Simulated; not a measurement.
# BrAg, r2SCAN: a self-consistent calculation at fixed positions

Program: an electronic-structure code (development build), plane waves with its own PAW datasets. The cell is a known structure type with other elements put in, then strained and with its atoms displaced. It was generated, and needn't be a real material.

## Input

Lengths are in Å, energies in eV and positions fractional. Keys for the starting density, mixing and convergence are left out.

```yaml
crystal:
  lattice:
    - [3.767182, -0.087921, -0.18966]
    - [-0.087921, 3.71326, 0.093581]
    - [-0.18966, 0.093581, 3.732501]
  atoms:
    - { symbol: Br, position: [0.053268, 0.947599, 0.037658] }
    - { symbol: Ag, position: [0.459228, 0.580803, 0.497978] }
kpoints:
  mp_grid: { grid: [5, 5, 5], shift: [0.0, 0.0, 0.0] }
magnetization:
  spin_polarized: false
scf:
  occupations: { method: fermi_dirac }
  lower_state_search: "off"
hamiltonian:
  pseudopotentials: { kind: paw }
  xc: r2scan
basis:
  ecutwfc: 500
```

## Result

- Free energy: -10397.2507 eV per cell, -5198.6253 eV per atom (its zero depends on the PAW datasets)
- Energy extrapolated to zero smearing: -10397.2504 eV per cell
- Valence electrons: 26
- k-points at the start of the run: 63
- Spin: not polarised

Electrons near each atom are the smooth valence density's integral over a sphere (radii in Å: Br 1.40, Ag 1.40). The spheres may overlap, only waves up to 11 Å⁻¹ are summed, and the values aren't ionic charges.

| Atom | Electrons |
|---|---|
| Br 1 | 6.09 |
| Ag 2 | 17.82 |

Long-wave Fourier components of the smooth valence density, as the integral over the cell of the density times exp(-iG·r), in electrons:

| h k l | d, Å | Re | Im |
|---|---|---|---|
| 1 0 0 | 3.750 | -10.2 | -5.01 |
| 0 0 1 | 3.715 | -10.5 | -1.14 |
| 0 1 0 | 3.707 | -8.79 | 8.29 |
| 1 0 -1 | 2.781 | 14.0 | 2.65 |
| 1 -1 0 | 2.695 | 10.2 | 6.71 |
| 0 1 1 | 2.688 | 12.5 | -5.33 |
| 1 1 0 | 2.581 | 12.9 | -2.81 |
| 0 1 -1 | 2.565 | 11.4 | -4.52 |
| 1 0 1 | 2.517 | 12.2 | 1.92 |
| 1 -1 -1 | 2.300 | -6.09 | -7.45 |
| 1 1 -1 | 2.156 | -7.98 | 2.70 |
| 1 1 1 | 2.085 | -7.83 | 1.89 |
| 1 -1 1 | 2.080 | -5.82 | -7.01 |
| 2 0 0 | 1.875 | 7.12 | 3.49 |

This state isn't known to be the ground state.
